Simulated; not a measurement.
# Rh2N2, r2SCAN: a self-consistent calculation at fixed positions

Program: an electronic-structure code (development build), plane waves with its own PAW datasets. The cell is a known structure type with other elements put in, at an estimated volume. It was generated, and needn't be a real material.

## Input

Lengths are in Å, energies in eV and positions fractional. Keys for the starting density, mixing and convergence are left out.

```yaml
crystal:
  lattice:
    - [1.41033, 2.442759, 0.0]
    - [-1.41033, 2.442759, 0.0]
    - [0.0, 0.0, 7.518014]
  atoms:
    - { symbol: Rh, position: [0.0, 0.0, 0.5] }
    - { symbol: Rh, position: [0.3333, 0.3334, 0.0] }
    - { symbol: "N", position: [0.0, 0.0, 0.0] }
    - { symbol: "N", position: [0.6667, 0.6666, 0.5] }
kpoints:
  mp_grid: { grid: [7, 7, 3], shift: [0.0, 0.0, 0.5] }
magnetization:
  spin_polarized: false
scf:
  occupations: { method: gaussian, width: 0.2175 }
  lower_state_search: "off"
hamiltonian:
  pseudopotentials: { kind: paw }
  xc: r2scan
basis:
  ecutwfc: 500
```

## Result

- Free energy: -13588.5515 eV per cell, -3397.1379 eV per atom (its zero depends on the PAW datasets)
- Energy extrapolated to zero smearing: -13588.5483 eV per cell
- Valence electrons: 44
- k-points at the start of the run: 32
- Spin: not polarised

Electrons near each atom are the smooth valence density's integral over a sphere (radii in Å: Rh 1.40, N 1.02). The spheres may overlap, only waves up to 11 Å⁻¹ are summed, and the values aren't ionic charges.

| Atom | Electrons |
|---|---|
| Rh 1 | 18.88 |
| Rh 2 | 18.88 |
| N 3 | 6.37 |
| N 4 | 6.37 |

Long-wave Fourier components of the smooth valence density, as its integral over the cell times exp(-iG·r), in electrons:

| h k l | d, Å | Re | Im |
|---|---|---|---|
| 0 0 2 | 3.759 | 32.2 | 0.00 |
| 0 1 0 | 2.443 | 5.86 | -5.21 |
| 1 1 0 | 2.443 | 5.87 | 5.21 |
| 1 0 0 | 2.443 | 5.87 | -5.21 |
| 0 1 1 | 2.323 | -8.47 | -9.55 |
| 0 1 -1 | 2.323 | -8.47 | -9.55 |
| 1 1 1 | 2.323 | -8.47 | 9.55 |
| 1 1 -1 | 2.323 | -8.47 | 9.55 |
| 1 0 1 | 2.323 | -8.47 | -9.55 |
| 1 0 -1 | 2.323 | -8.47 | -9.55 |
| 0 1 2 | 2.048 | 4.60 | -4.08 |
| 0 1 -2 | 2.048 | 4.60 | -4.08 |
| 1 0 2 | 2.048 | 4.61 | -4.08 |
| 1 0 -2 | 2.048 | 4.61 | -4.08 |

This state isn't known to be the ground state.
